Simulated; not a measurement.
# HPb, LDA with spin-orbit coupling: a self-consistent calculation at fixed positions

Program: an electronic-structure code (development build), plane waves with its own PAW datasets. The cell is a known structure type with other elements put in, at an estimated volume. It was generated, and needn't be a real material.

## Input

Lengths are in Å, energies in eV and positions fractional. Keys for the starting density, mixing and convergence are left out.

```yaml
crystal:
  lattice:
    - [-2.785744, 2.82837, 0.0]
    - [2.785744, 0.0, 3.040498]
    - [2.785744, 2.82837, 0.0]
  atoms:
    - { symbol: H, position: [0.0, 0.0, 0.0] }
    - { symbol: Pb, position: [0.5, 0.0, 0.5] }
kpoints:
  mp_grid: { grid: [5, 6, 5], shift: [0.5, 0.0, 0.5] }
magnetization:
  noncollinear: true
  spin_orbit: true
scf:
  occupations: { method: fermi_dirac, width: 0.0104 }
hamiltonian:
  pseudopotentials: { kind: paw_fr }
  xc: lda
basis:
  ecutwfc: 420
```

## Result

- Free energy: -11653.3649 eV per cell, -5826.6824 eV per atom (its zero depends on the PAW datasets)
- Energy extrapolated to zero smearing: -11653.3648 eV per cell
- Valence electrons: 15
- k-points at the start of the run: 48
- Spin: spinor wavefunctions, with every site's spin moment under 0.01 μB

Electrons near each atom are the smooth valence density's integral over a sphere (radii in Å: H 0.66, Pb 1.40). The spheres may overlap, only waves up to 11 Å⁻¹ are summed, and the values aren't ionic charges.

| Atom | Electrons |
|---|---|
| H 1 | 0.49 |
| Pb 2 | 11.85 |

Long-wave Fourier components of the smooth valence density, as its integral over the cell times exp(-iG·r), in electrons:

| h k l | d, Å | Re | Im |
|---|---|---|---|
| 0 0 1 | 3.324 | -7.48 | 0.00 |
| 0 1 1 | 3.324 | -7.48 | 0.00 |
| 1 0 0 | 3.324 | -7.48 | 0.00 |
| 1 -1 0 | 3.324 | -7.48 | 0.00 |
| 0 1 0 | 3.041 | 8.24 | 0.00 |
| 1 0 1 | 2.828 | 7.62 | 0.00 |
| 1 -1 -1 | 2.786 | 7.49 | 0.00 |
| 1 1 1 | 2.071 | 4.93 | 0.00 |
| 1 -1 1 | 2.071 | 4.93 | 0.00 |
| 1 0 -1 | 2.054 | 4.86 | 0.00 |
| 1 -2 -1 | 2.054 | 4.86 | 0.00 |
| 0 1 2 | 1.985 | 4.57 | 0.00 |
| 2 -1 0 | 1.985 | 4.57 | 0.00 |
| 0 1 -1 | 1.805 | -3.24 | 0.00 |

This state isn't known to be the ground state.
